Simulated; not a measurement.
# Sc2Au2Si2, r2SCAN: a self-consistent calculation at fixed positions

Program: an electronic-structure code (development build), plane waves with its own PAW datasets. The cell is strained, with displaced atoms. It was generated, and needn't be a real material.

## Input

Lengths are in Å, energies in eV and positions fractional. Keys for the starting density, mixing and convergence are left out.

```yaml
crystal:
  lattice:
    - [4.181302, 0.06449, -0.028907]
    - [-2.034801, 3.567156, -0.005173]
    - [-0.046689, -0.036603, 6.670189]
  atoms:
    - { symbol: Sc, position: [0.009238, 0.986712, 0.499386] }
    - { symbol: Au, position: [0.643618, 0.311437, 0.209375] }
    - { symbol: Au, position: [0.674627, 0.328306, 0.778268] }
    - { symbol: Sc, position: [0.00489, 0.996009, 0.016743] }
    - { symbol: Si, position: [0.340037, 0.656304, 0.2929] }
    - { symbol: Si, position: [0.296496, 0.655096, 0.696591] }
kpoints:
  mp_grid: { grid: [5, 5, 3], shift: [0.5, 0.5, 0.0] }
magnetization:
  spin_polarized: false
scf:
  occupations: { method: fermi_dirac }
  lower_state_search: "off"
hamiltonian:
  pseudopotentials: { kind: paw }
  xc: r2scan
basis:
  ecutwfc: 500
```

## Result

- Free energy: -31890.7152 eV per cell, -5315.1192 eV per atom (its zero depends on the PAW datasets)
- Energy extrapolated to zero smearing: -31890.7007 eV per cell
- Valence electrons: 68
- k-points at the start of the run: 38
- Spin: not polarised

Electrons near each atom are the smooth valence density's integral over a sphere (radii in Å: Sc 1.40, Au 1.40, Si 1.40). The spheres may overlap, only waves up to 11 Å⁻¹ are summed, and the values aren't ionic charges.

| Atom | Electrons |
|---|---|
| Sc 1 | 9.69 |
| Au 2 | 18.29 |
| Au 3 | 18.23 |
| Sc 4 | 9.63 |
| Si 5 | 3.72 |
| Si 6 | 3.71 |

Long-wave Fourier components of the smooth valence density, as the integral over the cell of the density times exp(-iG·r), in electrons:

| h k l | d, Å | Re | Im |
|---|---|---|---|
| 0 0 1 | 6.669 | 5.41 | -0.80 |
| 1 0 0 | 3.663 | -1.38 | 19.1 |
| 0 1 0 | 3.598 | 1.20 | -20.8 |
| 1 -1 0 | 3.567 | -1.60 | -21.4 |
| 0 0 2 | 3.335 | -11.8 | -3.37 |
| 1 0 -1 | 3.235 | -1.32 | 3.92 |
| 1 0 1 | 3.188 | -4.04 | 6.78 |
| 0 1 -1 | 3.181 | -1.48 | -3.88 |
| 1 -1 -1 | 3.154 | -2.08 | -2.53 |
| 0 1 1 | 3.153 | -2.09 | -7.75 |
| 1 -1 1 | 3.137 | -2.56 | -6.48 |
| 1 0 -2 | 2.488 | 19.5 | -14.6 |
| 0 1 -2 | 2.459 | 19.3 | 16.2 |
| 1 0 2 | 2.445 | 20.1 | -13.8 |

This state isn't known to be the ground state.
